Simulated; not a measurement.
# LuF6Rb2K, a composed functional: a self-consistent calculation at fixed positions

Program: an electronic-structure code (development build), plane waves with its own PAW datasets. The cell is a known structure type with other elements put in, then strained and with its atoms displaced. It was generated, and needn't be a real material.

## Input

Lengths are in Å, energies in eV and positions fractional. Keys for the starting density, mixing and convergence are left out.

```yaml
crystal:
  lattice:
    - [-0.001503, 4.60138, 4.601124]
    - [4.599925, -0.001446, 4.601066]
    - [4.600412, 4.601809, -0.001933]
  atoms:
    - { symbol: Lu, position: [0.013688, 0.987343, 0.996109] }
    - { symbol: F, position: [0.79511, 0.236373, 0.19611] }
    - { symbol: F, position: [0.226105, 0.757258, 0.243811] }
    - { symbol: F, position: [0.222663, 0.781938, 0.796323] }
    - { symbol: F, position: [0.801704, 0.20949, 0.782604] }
    - { symbol: F, position: [0.21784, 0.210661, 0.797014] }
    - { symbol: F, position: [0.767647, 0.7791, 0.230395] }
    - { symbol: Rb, position: [0.246799, 0.269744, 0.25206] }
    - { symbol: Rb, position: [0.762551, 0.740509, 0.751595] }
    - { symbol: K, position: [0.494144, 0.517246, 0.504584] }
kpoints:
  mp_grid: { grid: [4, 4, 4], shift: [0.0, 0.0, 0.0] }
magnetization:
  spin_polarized: false
scf:
  occupations: { method: fermi_dirac, width: 0.0273 }
  lower_state_search: "off"
hamiltonian:
  pseudopotentials: { kind: paw }
  xc: { exchange: { pbe: 0.67, rpbe: 0.33 }, correlation: lyp }
basis:
  ecutwfc: 420
```

## Result

- Free energy: -27679.8460 eV per cell, -2767.9846 eV per atom (its zero depends on the PAW datasets)
- Energy extrapolated to zero smearing: -27679.8460 eV per cell
- Valence electrons: 94
- k-points at the start of the run: 36
- Spin: not polarised

Electrons near each atom are the smooth valence density's integral over a sphere (radii in Å: Lu 1.40, F 0.96, Rb 1.40, K 1.40). The spheres may overlap, only waves up to 11 Å⁻¹ are summed, and the values aren't ionic charges.

| Atom | Electrons |
|---|---|
| Lu 1 | 23.96 |
| F 2 | 6.73 |
| F 3 | 6.73 |
| F 4 | 6.81 |
| F 5 | 6.76 |
| F 6 | 6.76 |
| F 7 | 6.73 |
| Rb 8 | 7.42 |
| Rb 9 | 7.42 |
| K 10 | 7.89 |

Long-wave Fourier components of the smooth valence density, as the integral over the cell of the density times exp(-iG·r), in electrons:

| h k l | d, Å | Re | Im |
|---|---|---|---|
| 0 0 1 | 5.315 | 22.8 | 0.36 |
| 1 0 0 | 5.314 | 23.1 | -2.41 |
| 0 1 0 | 5.314 | 19.8 | 2.67 |
| 1 1 1 | 5.312 | 22.9 | 0.52 |
| 1 0 1 | 4.602 | 29.0 | 0.40 |
| 1 1 0 | 4.602 | 28.8 | -2.04 |
| 0 1 1 | 4.601 | 29.3 | 1.71 |
| 0 1 -1 | 3.255 | 22.5 | -3.88 |
| 1 0 -1 | 3.254 | 23.4 | -2.45 |
| 1 -1 0 | 3.254 | 22.5 | 0.03 |
| 2 1 1 | 3.254 | 22.7 | -3.01 |
| 1 1 2 | 3.253 | 23.3 | 0.45 |
| 1 2 1 | 3.253 | 22.4 | 1.46 |
| 1 1 -1 | 2.776 | 10.2 | -1.78 |

This state isn't known to be the ground state.
